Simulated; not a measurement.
# F6Ti2, r2SCAN: a self-consistent calculation at fixed positions

Program: an electronic-structure code (development build), plane waves with its own PAW datasets. The cell matches entry 1540115 of the Crystallography Open Database, at 1.027 times its volume per atom.

## Input

Lengths are in Å, energies in eV and positions fractional. Keys for the starting density, mixing and convergence are left out.

```yaml
crystal:
  lattice:
    - [2.74146447, 1.58278227, 4.5884844]
    - [-2.74146447, 1.58278227, 4.5884844]
    - [0.0, -3.16557464, 4.5884844]
  atoms:
    - { symbol: F, position: [0.8103, 0.6897, 0.25] }
    - { symbol: F, position: [0.25, 0.8103, 0.6897] }
    - { symbol: F, position: [0.6897, 0.25, 0.8103] }
    - { symbol: F, position: [0.1897, 0.3103, 0.75] }
    - { symbol: F, position: [0.75, 0.1897, 0.3103] }
    - { symbol: F, position: [0.3103, 0.75, 0.1897] }
    - { symbol: Ti, position: [0.0, 0.0, 0.0] }
    - { symbol: Ti, position: [0.5, 0.5, 0.5] }
kpoints:
  mp_grid: { grid: [4, 4, 4], shift: [0.0, 0.0, 0.0] }
magnetization:
  spin_polarized: true
scf:
  occupations: { method: fermi_dirac }
hamiltonian:
  pseudopotentials: { kind: paw }
  xc: r2scan
basis:
  ecutwfc: 500
```

## Result

- Free energy: -9879.0486 eV per cell, -1234.8811 eV per atom (its zero depends on the PAW datasets)
- Energy extrapolated to zero smearing: -9879.0154 eV per cell
- Valence electrons: 66
- k-points at the start of the run: 36 (the crystal's symmetry wasn't imposed)
- Spin: collinear
- Total spin moment of the cell: about 2.0 μB

Electrons near each atom are the smooth valence density's integral over a sphere (radii in Å: F 0.96, Ti 1.40). The spheres may overlap, only waves up to 11 Å⁻¹ are summed, and the values aren't ionic charges. The spin moments are the program's own, from other spheres that don't overlap.

| Atom | Electrons | Spin moment, μB |
|---|---|---|
| F 1 | 6.77 | 0.00 |
| F 2 | 6.77 | 0.00 |
| F 3 | 6.77 | 0.00 |
| F 4 | 6.77 | 0.00 |
| F 5 | 6.77 | 0.00 |
| F 6 | 6.77 | 0.00 |
| Ti 7 | 11.38 | 0.74 |
| Ti 8 | 11.38 | 0.74 |

Long-wave Fourier components of the smooth valence density, as its integral over the cell times exp(-iG·r), in electrons:

| h k l | d, Å | Re | Im |
|---|---|---|---|
| 0 0 1 | 4.489 | -0.04 | 0.00 |
| 0 1 0 | 4.489 | 0.04 | 0.00 |
| 0 1 1 | 3.909 | 27.3 | 0.00 |
| 1 0 1 | 3.909 | 27.3 | 0.00 |
| 1 1 0 | 3.909 | 27.3 | 0.00 |
| 1 1 2 | 2.787 | 4.50 | 0.00 |
| 1 2 1 | 2.787 | 4.50 | 0.00 |
| 2 1 1 | 2.787 | 4.48 | 0.00 |
| 0 1 -1 | 2.741 | 1.50 | 0.00 |
| 1 0 -1 | 2.741 | 1.45 | 0.00 |
| 1 -1 0 | 2.741 | 1.45 | 0.00 |
| 2 1 2 | 2.382 | -0.13 | 0.00 |
| 2 2 1 | 2.382 | 0.13 | 0.00 |
| 1 0 2 | 2.353 | -13.5 | 0.00 |

This state isn't known to be the ground state.
